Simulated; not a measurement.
# K2As2Sb2, r2SCAN: a self-consistent calculation at fixed positions

Program: an electronic-structure code (development build), plane waves with its own PAW datasets. The cell is a known structure type with other elements put in, at an estimated volume. It was generated, and needn't be a real material.

## Input

Lengths are in Å, energies in eV and positions fractional. Keys for the starting density, mixing and convergence are left out.

```yaml
crystal:
  lattice:
    - [4.166425, 0.0, 0.0]
    - [-2.083213, 3.608235, 0.0]
    - [0.0, 0.0, 13.042926]
  atoms:
    - { symbol: K, position: [0.3333, 0.6667, 0.0] }
    - { symbol: K, position: [0.6666, 0.3333, 0.5] }
    - { symbol: As, position: [0.3333, 0.6667, 0.6709] }
    - { symbol: As, position: [0.6666, 0.3333, 0.1709] }
    - { symbol: Sb, position: [0.0, 0.0, 0.2742] }
    - { symbol: Sb, position: [0.0, 0.0, 0.7742] }
kpoints:
  mp_grid: { grid: [5, 5, 2], shift: [0.0, 0.0, 0.5] }
magnetization:
  spin_polarized: false
scf:
  occupations: { method: fermi_dirac }
  lower_state_search: "off"
hamiltonian:
  pseudopotentials: { kind: paw }
  xc: r2scan
basis:
  ecutwfc: 500
```

## Result

- Free energy: -25813.9233 eV per cell, -4302.3206 eV per atom (its zero depends on the PAW datasets)
- Energy extrapolated to zero smearing: -25813.8871 eV per cell
- Valence electrons: 78
- k-points at the start of the run: 15
- Spin: not polarised

Electrons near each atom are the smooth valence density's integral over a sphere (radii in Å: K 1.40, As 1.40, Sb 1.40). The spheres may overlap, only waves up to 11 Å⁻¹ are summed, and the values aren't ionic charges.

| Atom | Electrons |
|---|---|
| K 1 | 7.85 |
| K 2 | 7.85 |
| As 3 | 13.99 |
| As 4 | 13.99 |
| Sb 5 | 13.03 |
| Sb 6 | 13.03 |

Long-wave Fourier components of the smooth valence density, as its integral over the cell times exp(-iG·r), in electrons:

| h k l | d, Å | Re | Im |
|---|---|---|---|
| 0 0 2 | 6.521 | -24.8 | -15.0 |
| 0 1 0 | 3.608 | 3.27 | 0.00 |
| 1 0 0 | 3.608 | 3.26 | -0.01 |
| 1 -1 0 | 3.608 | 3.26 | -0.01 |
| 0 1 1 | 3.478 | -16.8 | 0.68 |
| 0 1 -1 | 3.478 | 16.8 | 0.68 |
| 1 0 1 | 3.478 | 16.8 | -0.67 |
| 1 0 -1 | 3.478 | -16.8 | -0.69 |
| 1 -1 1 | 3.478 | -16.8 | 0.67 |
| 1 -1 -1 | 3.478 | 16.8 | 0.69 |
| 0 0 4 | 3.261 | 17.5 | 8.46 |
| 0 1 2 | 3.157 | -17.2 | 14.3 |
| 0 1 -2 | 3.157 | -17.2 | -14.3 |
| 1 0 2 | 3.157 | -17.2 | 14.3 |

This state isn't known to be the ground state.
